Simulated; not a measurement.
# CsHg, PBE: a self-consistent calculation at fixed positions

Program: an electronic-structure code (development build), plane waves with its own PAW datasets. The cell is a known structure type with other elements put in, then strained and with its atoms displaced. It was generated, and needn't be a real material.

## Input

Lengths are in Å, energies in eV and positions fractional. Keys for the starting density, mixing and convergence are left out.

```yaml
crystal:
  lattice:
    - [0.043165, 3.399659, 3.552173]
    - [3.668136, 0.008201, 3.587137]
    - [3.682112, 3.448599, -0.005775]
  atoms:
    - { symbol: Cs, position: [0.058124, 0.983317, 0.983806] }
    - { symbol: Hg, position: [0.468262, 0.515922, 0.495546] }
kpoints:
  mp_grid: { grid: [5, 5, 5], shift: [0.5, 0.5, 0.0] }
magnetization:
  spin_polarized: false
scf:
  occupations: { method: fermi_dirac }
  lower_state_search: "off"
hamiltonian:
  pseudopotentials: { kind: paw }
  xc: pbe
basis:
  ecutwfc: 420
```

## Result

- Free energy: -19484.1853 eV per cell, -9742.0927 eV per atom (its zero depends on the PAW datasets)
- Energy extrapolated to zero smearing: -19484.1617 eV per cell
- Valence electrons: 29
- k-points at the start of the run: 63
- Spin: not polarised

Electrons near each atom are the smooth valence density's integral over a sphere (radii in Å: Cs 1.40, Hg 1.40). The spheres may overlap, only waves up to 11 Å⁻¹ are summed, and the values aren't ionic charges.

| Atom | Electrons |
|---|---|
| Cs 1 | 6.70 |
| Hg 2 | 18.57 |

Long-wave Fourier components of the smooth valence density, as its integral over the cell times exp(-iG·r), in electrons:

| h k l | d, Å | Re | Im |
|---|---|---|---|
| 0 0 1 | 4.121 | -10.6 | 0.06 |
| 1 1 1 | 4.109 | -10.5 | -2.71 |
| 0 1 0 | 4.098 | -10.5 | 2.03 |
| 1 0 0 | 4.044 | -10.5 | -4.70 |
| 0 1 1 | 3.653 | 18.4 | -0.19 |
| 1 1 0 | 3.572 | 18.0 | 0.39 |
| 1 0 1 | 3.420 | 17.1 | 2.15 |
| 1 2 1 | 2.565 | 12.8 | 0.19 |
| 1 0 -1 | 2.544 | 12.3 | 0.94 |
| 1 1 2 | 2.517 | 12.3 | 1.53 |
| 0 1 -1 | 2.485 | 12.1 | -1.33 |
| 1 -1 0 | 2.477 | 11.5 | 2.25 |
| 2 1 1 | 2.456 | 11.2 | 2.43 |
| 1 2 2 | 2.197 | -7.80 | -0.45 |

This state isn't known to be the ground state.
